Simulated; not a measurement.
# Cu2Ba2S8B2, a composed functional: a self-consistent calculation at fixed positions

Program: an electronic-structure code (development build), plane waves with its own PAW datasets. The cell is a known structure type with other elements put in, then strained and with its atoms displaced. It was generated, and needn't be a real material.

## Input

Lengths are in Å, energies in eV and positions fractional. Keys for the starting density, mixing and convergence are left out.

```yaml
crystal:
  lattice:
    - [0.036209, 5.715631, -0.038812]
    - [6.997731, -2.814367, -0.020029]
    - [1.46234, 0.054829, -7.257514]
  atoms:
    - { symbol: Cu, position: [0.458396, 0.910379, 0.253128] }
    - { symbol: Cu, position: [0.541001, 0.081366, 0.757287] }
    - { symbol: Ba, position: [0.810249, 0.62212, 0.686439] }
    - { symbol: Ba, position: [0.17134, 0.357522, 0.31116] }
    - { symbol: S, position: [0.349673, 0.683238, 0.550401] }
    - { symbol: S, position: [0.681962, 0.32755, 0.436118] }
    - { symbol: S, position: [0.967386, 0.926637, 0.337274] }
    - { symbol: S, position: [0.03475, 0.066056, 0.68673] }
    - { symbol: S, position: [0.619119, 0.72294, 0.072589] }
    - { symbol: S, position: [0.88409, 0.28767, 0.941283] }
    - { symbol: S, position: [0.384602, 0.2808, 0.931949] }
    - { symbol: S, position: [0.11039, 0.729234, 0.078331] }
    - { symbol: B, position: [0.88688, 0.779816, 0.156647] }
    - { symbol: B, position: [0.090532, 0.194988, 0.846991] }
kpoints:
  mp_grid: { grid: [4, 3, 3], shift: [0.0, 0.5, 0.5] }
magnetization:
  spin_polarized: false
scf:
  occupations: { method: fermi_dirac, width: 0.1272 }
  lower_state_search: "off"
hamiltonian:
  pseudopotentials: { kind: paw }
  xc: { exchange: { b88: 0.13, rpbe: 0.87 }, correlation: pbe }
basis:
  ecutwfc: 420
```

## Result

- Free energy: -32746.5101 eV per cell, -2339.0364 eV per atom (its zero depends on the PAW datasets)
- Energy extrapolated to zero smearing: -32746.2538 eV per cell
- Valence electrons: 112
- k-points at the start of the run: 19
- Spin: not polarised

Electrons near each atom are the smooth valence density's integral over a sphere (radii in Å: Cu 1.40, Ba 1.40, S 1.32, B 1.15). The spheres may overlap, only waves up to 11 Å⁻¹ are summed, and the values aren't ionic charges.

| Atom | Electrons |
|---|---|
| Cu 1 | 18.11 |
| Cu 2 | 17.99 |
| Ba 3 | 7.44 |
| Ba 4 | 7.44 |
| S 5 | 5.21 |
| S 6 | 5.22 |
| S 7 | 5.43 |
| S 8 | 5.66 |
| S 9 | 5.72 |
| S 10 | 5.51 |
| S 11 | 5.54 |
| S 12 | 5.72 |
| B 13 | 4.09 |
| B 14 | 3.84 |

Long-wave Fourier components of the smooth valence density, as its integral over the cell times exp(-iG·r), in electrons:

| h k l | d, Å | Re | Im |
|---|---|---|---|
| 0 0 1 | 7.249 | 1.41 | -0.89 |
| 0 1 0 | 6.870 | 22.4 | 0.70 |
| 0 1 1 | 5.584 | 22.0 | -0.55 |
| 1 0 0 | 5.295 | -19.3 | 1.17 |
| 1 -1 0 | 5.259 | -20.2 | 0.28 |
| 0 1 -1 | 4.547 | -18.3 | -1.76 |
| 1 0 1 | 4.472 | -12.0 | -0.56 |
| 1 -1 -1 | 4.396 | -12.2 | -1.15 |
| 1 -1 1 | 4.130 | 12.9 | -0.16 |
| 1 0 -1 | 4.103 | 11.5 | 0.67 |
| 0 0 2 | 3.624 | -29.0 | 2.29 |
| 1 1 0 | 3.591 | -19.5 | -2.70 |
| 1 -2 0 | 3.557 | -19.0 | 0.89 |
| 0 1 2 | 3.513 | -10.1 | 1.83 |

This state isn't known to be the ground state.
